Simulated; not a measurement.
# PdRh3, r2SCAN: a self-consistent calculation at fixed positions

Program: an electronic-structure code (development build), plane waves with its own PAW datasets. The cell is a known structure type with other elements put in, then strained and with its atoms displaced. It was generated, and needn't be a real material.

## Input

Lengths are in Å, energies in eV and positions fractional. Keys for the starting density, mixing and convergence are left out.

```yaml
crystal:
  lattice:
    - [3.808133, 0.052779, -0.097463]
    - [0.052779, 3.762773, 0.045446]
    - [-0.097463, 0.045446, 3.871137]
  atoms:
    - { symbol: Pd, position: [0.974691, 0.978368, 0.956369] }
    - { symbol: Rh, position: [0.065271, 0.456787, 0.51621] }
    - { symbol: Rh, position: [0.489364, 0.013909, 0.540721] }
    - { symbol: Rh, position: [0.556177, 0.462613, 0.00577] }
kpoints:
  mp_grid: { grid: [5, 5, 5], shift: [0.0, 0.5, 0.0] }
magnetization:
  spin_polarized: false
scf:
  occupations: { method: fermi_dirac }
  lower_state_search: "off"
hamiltonian:
  pseudopotentials: { kind: paw }
  xc: r2scan
basis:
  ecutwfc: 500
```

## Result

- Free energy: -26229.6451 eV per cell, -6557.4113 eV per atom (its zero depends on the PAW datasets)
- Energy extrapolated to zero smearing: -26229.5374 eV per cell
- Valence electrons: 69
- k-points at the start of the run: 63
- Spin: not polarised

Electrons near each atom are the smooth valence density's integral over a sphere (radii in Å: Pd 1.40, Rh 1.40). The spheres may overlap, only waves up to 11 Å⁻¹ are summed, and the values aren't ionic charges.

| Atom | Electrons |
|---|---|
| Pd 1 | 17.76 |
| Rh 2 | 16.57 |
| Rh 3 | 16.65 |
| Rh 4 | 16.52 |

Long-wave Fourier components of the smooth valence density, as its integral over the cell times exp(-iG·r), in electrons:

| h k l | d, Å | Re | Im |
|---|---|---|---|
| 0 0 1 | 3.866 | 0.97 | 7.76 |
| 1 0 0 | 3.803 | 0.57 | 0.64 |
| 0 1 0 | 3.761 | 1.60 | -5.55 |
| 1 0 -1 | 2.784 | 1.29 | 8.10 |
| 0 1 1 | 2.730 | 0.64 | 7.32 |
| 1 1 0 | 2.713 | 0.50 | 3.52 |
| 0 1 -1 | 2.663 | 0.63 | -2.11 |
| 1 0 1 | 2.644 | 1.70 | 10.9 |
| 1 -1 0 | 2.636 | 1.54 | -0.50 |
| 1 1 -1 | 2.241 | 31.8 | 1.07 |
| 1 -1 -1 | 2.234 | 28.6 | -7.38 |
| 1 1 1 | 2.202 | 29.4 | -0.52 |
| 1 -1 1 | 2.127 | 26.0 | -7.78 |
| 0 0 2 | 1.933 | 23.9 | -1.16 |

This state isn't known to be the ground state.
